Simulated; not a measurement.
# KF3Co, r2SCAN: a self-consistent calculation at fixed positions

Program: an electronic-structure code (development build), plane waves with its own PAW datasets. The cell is a crystal's, with a point defect. It was generated, and needn't be a real material.

## Input

Lengths are in Å, energies in eV and positions fractional. Keys for the starting density, mixing and convergence are left out.

```yaml
crystal:
  lattice:
    - [4.108542, -0.006028, -0.001816]
    - [-0.006028, 4.12317, -0.006064]
    - [-0.001816, -0.006064, 4.119635]
  atoms:
    - { symbol: K, position: [0.979382, 0.993158, 0.035309] }
    - { symbol: F, position: [0.986501, 0.489014, 0.491207] }
    - { symbol: F, position: [0.518848, 0.996429, 0.496471] }
    - { symbol: Co, position: [0.469078, 0.507732, 0.021066] }
    - { symbol: F, position: [0.484108, 0.463964, 0.49094] }
kpoints:
  mp_grid: { grid: [5, 5, 5], shift: [0.0, 0.0, 0.5] }
magnetization:
  spin_polarized: false
scf:
  occupations: { method: fermi_dirac }
  lower_state_search: "off"
hamiltonian:
  pseudopotentials: { kind: paw }
  xc: r2scan
basis:
  ecutwfc: 500
```

## Result

- Free energy: -9096.9461 eV per cell, -1819.3892 eV per atom (its zero depends on the PAW datasets)
- Energy extrapolated to zero smearing: -9096.7962 eV per cell
- Valence electrons: 47
- k-points at the start of the run: 63
- Spin: not polarised

Electrons near each atom are the smooth valence density's integral over a sphere (radii in Å: K 1.40, F 0.96, Co 1.39). The spheres may overlap, only waves up to 11 Å⁻¹ are summed, and the values aren't ionic charges.

| Atom | Electrons |
|---|---|
| K 1 | 7.88 |
| F 2 | 6.62 |
| F 3 | 6.62 |
| Co 4 | 16.00 |
| F 5 | 6.64 |

Long-wave Fourier components of the smooth valence density, as its integral over the cell times exp(-iG·r), in electrons:

| h k l | d, Å | Re | Im |
|---|---|---|---|
| 0 1 0 | 4.123 | -13.7 | -0.67 |
| 0 0 1 | 4.120 | 1.42 | -4.11 |
| 1 0 0 | 4.109 | -13.6 | -1.25 |
| 0 1 -1 | 2.919 | -2.35 | 1.18 |
| 1 -1 0 | 2.915 | 11.4 | 3.43 |
| 1 0 -1 | 2.910 | -1.90 | -3.01 |
| 0 1 1 | 2.910 | -2.32 | 3.29 |
| 1 0 1 | 2.908 | -2.23 | -1.64 |
| 1 1 0 | 2.906 | 11.3 | 4.00 |
| 1 -1 1 | 2.381 | 19.6 | 0.78 |
| 1 1 -1 | 2.378 | 19.1 | 3.22 |
| 1 -1 -1 | 2.378 | 18.8 | 5.14 |
| 1 1 1 | 2.372 | 19.9 | -1.14 |
| 0 2 0 | 2.062 | 24.8 | 1.85 |

This state isn't known to be the ground state.
